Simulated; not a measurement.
# Pt4As8, PBE: a self-consistent calculation at fixed positions

Program: an electronic-structure code (development build), plane waves with its own PAW datasets. The cell is strained, with displaced atoms. It was generated, and needn't be a real material.

## Input

Lengths are in Å, energies in eV and positions fractional. Keys for the starting density, mixing and convergence are left out.

```yaml
crystal:
  lattice:
    - [6.072465, 0.137679, 0.272599]
    - [0.137679, 6.174346, -0.090959]
    - [0.272599, -0.090959, 6.209696]
  atoms:
    - { symbol: Pt, position: [0.005334, 0.011882, 0.992059] }
    - { symbol: Pt, position: [0.491353, 0.968952, 0.499945] }
    - { symbol: Pt, position: [0.482718, 0.50048, 0.992512] }
    - { symbol: Pt, position: [0.003664, 0.517344, 0.493714] }
    - { symbol: As, position: [0.406494, 0.394262, 0.39233] }
    - { symbol: As, position: [0.121576, 0.62235, 0.886945] }
    - { symbol: As, position: [0.877079, 0.111171, 0.619822] }
    - { symbol: As, position: [0.611553, 0.898827, 0.113201] }
    - { symbol: As, position: [0.598138, 0.608707, 0.622826] }
    - { symbol: As, position: [0.877302, 0.375094, 0.113451] }
    - { symbol: As, position: [0.132178, 0.88975, 0.370668] }
    - { symbol: As, position: [0.376371, 0.133698, 0.88917] }
kpoints:
  mp_grid: { grid: [3, 3, 3], shift: [0.0, 0.5, 0.5] }
magnetization:
  spin_polarized: false
scf:
  occupations: { method: fermi_dirac }
  lower_state_search: "off"
hamiltonian:
  pseudopotentials: { kind: paw }
  xc: pbe
basis:
  ecutwfc: 420
```

## Result

- Free energy: -88945.7758 eV per cell, -7412.1480 eV per atom (its zero depends on the PAW datasets)
- Energy extrapolated to zero smearing: -88945.7454 eV per cell
- Valence electrons: 192
- k-points at the start of the run: 14
- Spin: not polarised

Electrons near each atom are the smooth valence density's integral over a sphere (radii in Å: Pt 1.40, As 1.40). The spheres may overlap, only waves up to 11 Å⁻¹ are summed, and the values aren't ionic charges.

| Atom | Electrons |
|---|---|
| Pt 1 | 17.17 |
| Pt 2 | 17.10 |
| Pt 3 | 17.13 |
| Pt 4 | 16.97 |
| As 5 | 14.12 |
| As 6 | 14.12 |
| As 7 | 13.99 |
| As 8 | 14.08 |
| As 9 | 14.32 |
| As 10 | 14.08 |
| As 11 | 14.13 |
| As 12 | 14.18 |

Long-wave Fourier components of the smooth valence density, as its integral over the cell times exp(-iG·r), in electrons:

| h k l | d, Å | Re | Im |
|---|---|---|---|
| 0 0 1 | 6.189 | 1.62 | 1.12 |
| 0 1 0 | 6.167 | -0.04 | 1.63 |
| 1 0 0 | 6.050 | -3.80 | -4.35 |
| 1 0 1 | 4.534 | 2.89 | -1.84 |
| 0 1 -1 | 4.441 | 1.21 | -4.48 |
| 1 1 0 | 4.424 | 6.67 | -1.06 |
| 0 1 1 | 4.299 | 2.06 | -7.69 |
| 1 -1 0 | 4.221 | -0.46 | 2.47 |
| 1 0 -1 | 4.144 | 2.32 | -0.70 |
| 1 1 1 | 3.673 | 9.80 | 3.60 |
| 1 -1 1 | 3.633 | 11.3 | 5.60 |
| 1 1 -1 | 3.529 | 13.2 | 1.22 |
| 1 -1 -1 | 3.357 | 14.8 | -4.07 |
| 0 0 2 | 3.094 | 53.4 | 2.78 |

This state isn't known to be the ground state.
